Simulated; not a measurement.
# Nd2O8Nb2, r2SCAN: a self-consistent calculation at fixed positions

Program: an electronic-structure code (development build), plane waves with its own PAW datasets. The cell is disordered. It was generated, and needn't be a real material.

## Input

Lengths are in Å, energies in eV and positions fractional. Keys for the starting density, mixing and convergence are left out.

```yaml
crystal:
  lattice:
    - [6.129531, -0.109224, 0.044621]
    - [-0.368974, 4.890727, 0.553213]
    - [-0.105195, 0.344664, 5.509448]
  atoms:
    - { symbol: Nd, position: [0.847403, 0.71101, 0.727881] }
    - { symbol: Nd, position: [0.346847, 0.376784, 0.643897] }
    - { symbol: O, position: [0.094352, 0.571171, 0.29381] }
    - { symbol: O, position: [0.630732, 0.737088, 0.324428] }
    - { symbol: O, position: [0.915716, 0.334592, 0.477213] }
    - { symbol: O, position: [0.949526, 0.211172, 0.786115] }
    - { symbol: O, position: [0.08434, 0.401272, 0.045554] }
    - { symbol: O, position: [0.020973, 0.969392, 0.164241] }
    - { symbol: O, position: [0.470439, 0.895797, 0.524027] }
    - { symbol: O, position: [0.174912, 0.895522, 0.426966] }
    - { symbol: Nb, position: [0.705675, 0.204006, 0.153426] }
    - { symbol: Nb, position: [0.358793, 0.8058, 0.013378] }
kpoints:
  mp_grid: { grid: [3, 4, 4], shift: [0.0, 0.5, 0.5] }
magnetization:
  spin_polarized: false
scf:
  occupations: { method: fermi_dirac }
  lower_state_search: standard
hamiltonian:
  pseudopotentials: { kind: paw }
  xc: r2scan
basis:
  ecutwfc: 500
```

## Result

- Free energy: -28344.4799 eV per cell, -2362.0400 eV per atom (its zero depends on the PAW datasets)
- Energy extrapolated to zero smearing: -28344.1028 eV per cell
- Valence electrons: 102
- k-points at the start of the run: 24
- Spin: not polarised

Electrons near each atom are the smooth valence density's integral over a sphere (radii in Å: Nd 1.40, O 0.95, Nb 1.40). The spheres may overlap, only waves up to 11 Å⁻¹ are summed, and the values aren't ionic charges.

| Atom | Electrons |
|---|---|
| Nd 1 | 11.44 |
| Nd 2 | 11.46 |
| O 3 | 5.50 |
| O 4 | 5.54 |
| O 5 | 5.53 |
| O 6 | 5.54 |
| O 7 | 5.50 |
| O 8 | 5.48 |
| O 9 | 5.51 |
| O 10 | 5.46 |
| Nb 11 | 10.93 |
| Nb 12 | 11.01 |

Long-wave Fourier components of the smooth valence density, as its integral over the cell times exp(-iG·r), in electrons:

| h k l | d, Å | Re | Im |
|---|---|---|---|
| 1 0 0 | 6.105 | 8.47 | -2.03 |
| 0 0 1 | 5.436 | -2.14 | -3.76 |
| 0 1 0 | 4.839 | -0.63 | 4.79 |
| 1 0 1 | 4.066 | 3.30 | -0.22 |
| 1 0 -1 | 4.053 | 1.02 | 1.44 |
| 0 1 1 | 3.976 | 5.77 | -9.23 |
| 1 -1 0 | 3.972 | -10.8 | 9.64 |
| 1 1 0 | 3.635 | -0.14 | -6.11 |
| 1 -1 -1 | 3.447 | -9.34 | -10.4 |
| 0 1 -1 | 3.337 | 0.30 | 3.85 |
| 1 1 1 | 3.227 | 6.81 | -9.77 |
| 2 0 0 | 3.052 | 3.46 | 6.74 |
| 1 -1 1 | 3.011 | -5.30 | 17.7 |
| 1 1 -1 | 2.852 | 8.78 | 9.81 |

This state isn't known to be the ground state.
